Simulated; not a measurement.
# Ca4Sb8, a composed functional: a self-consistent calculation at fixed positions

Program: an electronic-structure code (development build), plane waves with its own PAW datasets. The cell is a known structure type with other elements put in, at an estimated volume. It was generated, and needn't be a real material.

## Input

Lengths are in Å, energies in eV and positions fractional. Keys for the starting density, mixing and convergence are left out.

```yaml
crystal:
  lattice:
    - [6.833495, 0.0, 0.0]
    - [0.0, 6.833495, 0.0]
    - [0.0, 0.0, 6.833495]
  atoms:
    - { symbol: Ca, position: [0.0, 0.0, 0.0] }
    - { symbol: Ca, position: [0.5, 0.0, 0.5] }
    - { symbol: Ca, position: [0.5, 0.5, 0.0] }
    - { symbol: Ca, position: [0.0, 0.5, 0.5] }
    - { symbol: Sb, position: [0.375, 0.375, 0.375] }
    - { symbol: Sb, position: [0.125, 0.625, 0.875] }
    - { symbol: Sb, position: [0.875, 0.125, 0.625] }
    - { symbol: Sb, position: [0.625, 0.875, 0.125] }
    - { symbol: Sb, position: [0.625, 0.625, 0.625] }
    - { symbol: Sb, position: [0.875, 0.375, 0.125] }
    - { symbol: Sb, position: [0.125, 0.875, 0.375] }
    - { symbol: Sb, position: [0.375, 0.125, 0.875] }
kpoints:
  mp_grid: { grid: [3, 3, 3], shift: [0.0, 0.0, 0.0] }
magnetization:
  spin_polarized: false
scf:
  occupations: { method: fermi_dirac, width: 0.0211 }
  lower_state_search: "off"
hamiltonian:
  pseudopotentials: { kind: paw }
  xc:
    exchange: { pbe: { weight: 1.0, kappa: 1.175, mu: 0.1795 } }
    correlation: pbesol
basis:
  ecutwfc: 420
```

## Result

- Free energy: -58945.2286 eV per cell, -4912.1024 eV per atom (its zero depends on the PAW datasets)
- Energy extrapolated to zero smearing: -58945.2078 eV per cell
- Valence electrons: 160
- k-points at the start of the run: 4
- Spin: not polarised

Electrons near each atom are the smooth valence density's integral over a sphere (radii in Å: Ca 1.40, Sb 1.40). The spheres may overlap, only waves up to 11 Å⁻¹ are summed, and the values aren't ionic charges.

| Atom | Electrons |
|---|---|
| Ca 1 | 8.85 |
| Ca 2 | 8.85 |
| Ca 3 | 8.85 |
| Ca 4 | 8.85 |
| Sb 5 | 13.16 |
| Sb 6 | 13.16 |
| Sb 7 | 13.16 |
| Sb 8 | 13.16 |
| Sb 9 | 13.16 |
| Sb 10 | 13.16 |
| Sb 11 | 13.16 |
| Sb 12 | 13.16 |

Long-wave Fourier components of the smooth valence density, as its integral over the cell times exp(-iG·r), in electrons:

| h k l | d, Å | Re | Im |
|---|---|---|---|
| 1 1 1 | 3.945 | -2.89 | 0.00 |
| 1 1 -1 | 3.945 | -2.89 | 0.00 |
| 1 -1 1 | 3.945 | -2.89 | 0.00 |
| 1 -1 -1 | 3.945 | -2.89 | 0.00 |
| 0 0 2 | 3.417 | 24.9 | 0.00 |
| 0 2 0 | 3.417 | 24.9 | 0.00 |
| 2 0 0 | 3.417 | 24.9 | 0.00 |
| 0 2 1 | 3.056 | 51.0 | 0.00 |
| 0 2 -1 | 3.056 | -51.0 | 0.00 |
| 1 0 2 | 3.056 | 51.0 | 0.00 |
| 1 0 -2 | 3.056 | -51.0 | 0.00 |
| 2 1 0 | 3.056 | 51.0 | 0.00 |
| 2 -1 0 | 3.056 | -51.0 | 0.00 |
| 1 1 2 | 2.790 | -33.2 | 0.00 |

This state isn't known to be the ground state.
